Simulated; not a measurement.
# MoLiCs2Br6, LDA: a self-consistent calculation at fixed positions

Program: an electronic-structure code (development build), plane waves with its own PAW datasets. The cell is a known structure type with other elements put in, at an estimated volume. It was generated, and needn't be a real material.

## Input

Lengths are in Å, energies in eV and positions fractional. Keys for the starting density, mixing and convergence are left out.

```yaml
crystal:
  lattice:
    - [0.0, 5.2345328, 5.2345328]
    - [5.2345328, 0.0, 5.2345328]
    - [5.2345328, 5.2345328, 0.0]
  atoms:
    - { symbol: Mo, position: [0.0, 0.0, 0.0], spin: 3.0 }
    - { symbol: Li, position: [0.5, 0.5, 0.5] }
    - { symbol: Cs, position: [0.25, 0.25, 0.25] }
    - { symbol: Cs, position: [0.75, 0.75, 0.75] }
    - { symbol: Br, position: [0.750261112, 0.249738888, 0.249738888] }
    - { symbol: Br, position: [0.249738888, 0.750261112, 0.750261112] }
    - { symbol: Br, position: [0.249738888, 0.750261112, 0.249738888] }
    - { symbol: Br, position: [0.750261112, 0.249738888, 0.750261112] }
    - { symbol: Br, position: [0.249738888, 0.249738888, 0.750261112] }
    - { symbol: Br, position: [0.750261112, 0.750261112, 0.249738888] }
kpoints:
  mp_grid: { grid: [3, 3, 3], shift: [0.0, 0.0, 0.0] }
magnetization:
  spin_polarized: true
scf:
  occupations: { method: gaussian, width: 0.0121 }
hamiltonian:
  pseudopotentials: { kind: paw }
  xc: lda
basis:
  ecutwfc: 420
```

## Result

- Free energy: -32229.7313 eV per cell, -3222.9731 eV per atom (its zero depends on the PAW datasets)
- Energy extrapolated to zero smearing: -32229.7313 eV per cell
- Valence electrons: 77
- k-points at the start of the run: 4
- Spin: collinear
- Total spin moment of the cell: about 3.0 μB

Electrons near each atom are the smooth valence density's integral over a sphere (radii in Å: Mo 1.40, Li 1.40, Cs 1.40, Br 1.40). The spheres may overlap, only waves up to 11 Å⁻¹ are summed, and the values aren't ionic charges. The spin moments are the program's own, from other spheres that don't overlap.

| Atom | Electrons | Spin moment, μB |
|---|---|---|
| Mo 1 | 12.39 | 2.06 |
| Li 2 | 2.70 | -0.01 |
| Cs 3 | 6.67 | 0.01 |
| Cs 4 | 6.67 | 0.01 |
| Br 5 | 6.11 | 0.03 |
| Br 6 | 6.11 | 0.03 |
| Br 7 | 6.11 | 0.03 |
| Br 8 | 6.11 | 0.03 |
| Br 9 | 6.11 | 0.03 |
| Br 10 | 6.11 | 0.03 |

Long-wave Fourier components of the smooth valence density, as its integral over the cell times exp(-iG·r), in electrons:

| h k l | d, Å | Re | Im |
|---|---|---|---|
| 0 0 1 | 6.044 | 9.36 | 0.00 |
| 0 1 0 | 6.044 | 9.36 | 0.00 |
| 1 0 0 | 6.044 | 9.36 | 0.00 |
| 1 1 1 | 6.044 | 9.36 | 0.00 |
| 0 1 1 | 5.234 | 11.9 | 0.00 |
| 1 0 1 | 5.234 | 11.9 | 0.00 |
| 1 1 0 | 5.234 | 11.9 | 0.00 |
| 0 1 -1 | 3.701 | 11.7 | 0.00 |
| 1 0 -1 | 3.701 | 11.7 | 0.00 |
| 1 1 2 | 3.701 | 11.7 | 0.00 |
| 1 2 1 | 3.701 | 11.7 | 0.00 |
| 1 -1 0 | 3.701 | 11.7 | 0.00 |
| 2 1 1 | 3.701 | 11.7 | 0.00 |
| 0 1 2 | 3.156 | 6.19 | 0.00 |

This state isn't known to be the ground state.
